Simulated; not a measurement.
# O4Ni2Na2, a composed functional: a self-consistent calculation at fixed positions

Program: an electronic-structure code (development build), plane waves with its own PAW datasets. The cell is strained, with displaced atoms. It was generated, and needn't be a real material.

## Input

Lengths are in Å, energies in eV and positions fractional. Keys for the starting density, mixing and convergence are left out.

```yaml
crystal:
  lattice:
    - [2.693729, 4.360992, -0.02619]
    - [2.717552, -1.468463, 0.051209]
    - [-0.788258, 1.531159, -5.376426]
  atoms:
    - { symbol: O, position: [0.153091, 0.61984, 0.204207] }
    - { symbol: O, position: [0.637834, 0.127368, 0.2043] }
    - { symbol: O, position: [0.357059, 0.880027, 0.802806] }
    - { symbol: O, position: [0.85913, 0.374619, 0.793149] }
    - { symbol: Ni, position: [0.001845, 0.997046, 0.012979] }
    - { symbol: Ni, position: [0.50092, 0.504914, 0.995795] }
    - { symbol: Na, position: [0.246441, 0.247823, 0.495989] }
    - { symbol: Na, position: [0.757323, 0.740327, 0.494336] }
kpoints:
  mp_grid: { grid: [4, 6, 4], shift: [0.0, 0.5, 0.5] }
magnetization:
  spin_polarized: false
scf:
  occupations: { method: methfessel_paxton, width: 0.1452 }
  lower_state_search: "off"
hamiltonian:
  pseudopotentials: { kind: paw }
  xc: { exchange: { slater: 0.24, pbe: 0.76 }, correlation: pbesol }
basis:
  ecutwfc: 420
```

## Result

- Free energy: -16858.6072 eV per cell, -2107.3259 eV per atom (its zero depends on the PAW datasets)
- Energy extrapolated to zero smearing: -16858.6036 eV per cell
- Valence electrons: 78
- k-points at the start of the run: 48
- Spin: not polarised

Electrons near each atom are the smooth valence density's integral over a sphere (radii in Å: O 0.95, Ni 1.38, Na 1.40). The spheres may overlap, only waves up to 11 Å⁻¹ are summed, and the values aren't ionic charges.

| Atom | Electrons |
|---|---|
| O 1 | 5.59 |
| O 2 | 5.57 |
| O 3 | 5.57 |
| O 4 | 5.55 |
| Ni 5 | 17.86 |
| Ni 6 | 17.99 |
| Na 7 | 8.57 |
| Na 8 | 8.56 |

Long-wave Fourier components of the smooth valence density, as its integral over the cell times exp(-iG·r), in electrons:

| h k l | d, Å | Re | Im |
|---|---|---|---|
| 0 0 1 | 5.346 | 22.8 | -1.42 |
| 1 0 0 | 5.029 | 0.19 | -0.45 |
| 1 0 1 | 4.056 | -1.09 | -1.55 |
| 1 0 -1 | 3.366 | -0.51 | 0.71 |
| 0 1 -1 | 2.967 | 0.36 | 2.04 |
| 0 1 0 | 2.960 | -0.35 | 0.39 |
| 1 1 0 | 2.679 | 14.4 | -0.72 |
| 0 0 2 | 2.673 | 24.1 | -0.44 |
| 1 0 2 | 2.565 | 0.38 | -2.80 |
| 1 1 -1 | 2.560 | 22.6 | 0.36 |
| 1 -1 1 | 2.551 | 9.69 | -0.48 |
| 2 0 0 | 2.515 | 8.70 | -0.03 |
| 2 0 1 | 2.457 | 21.2 | -0.56 |
| 1 -1 0 | 2.440 | 21.2 | -0.53 |

This state isn't known to be the ground state.
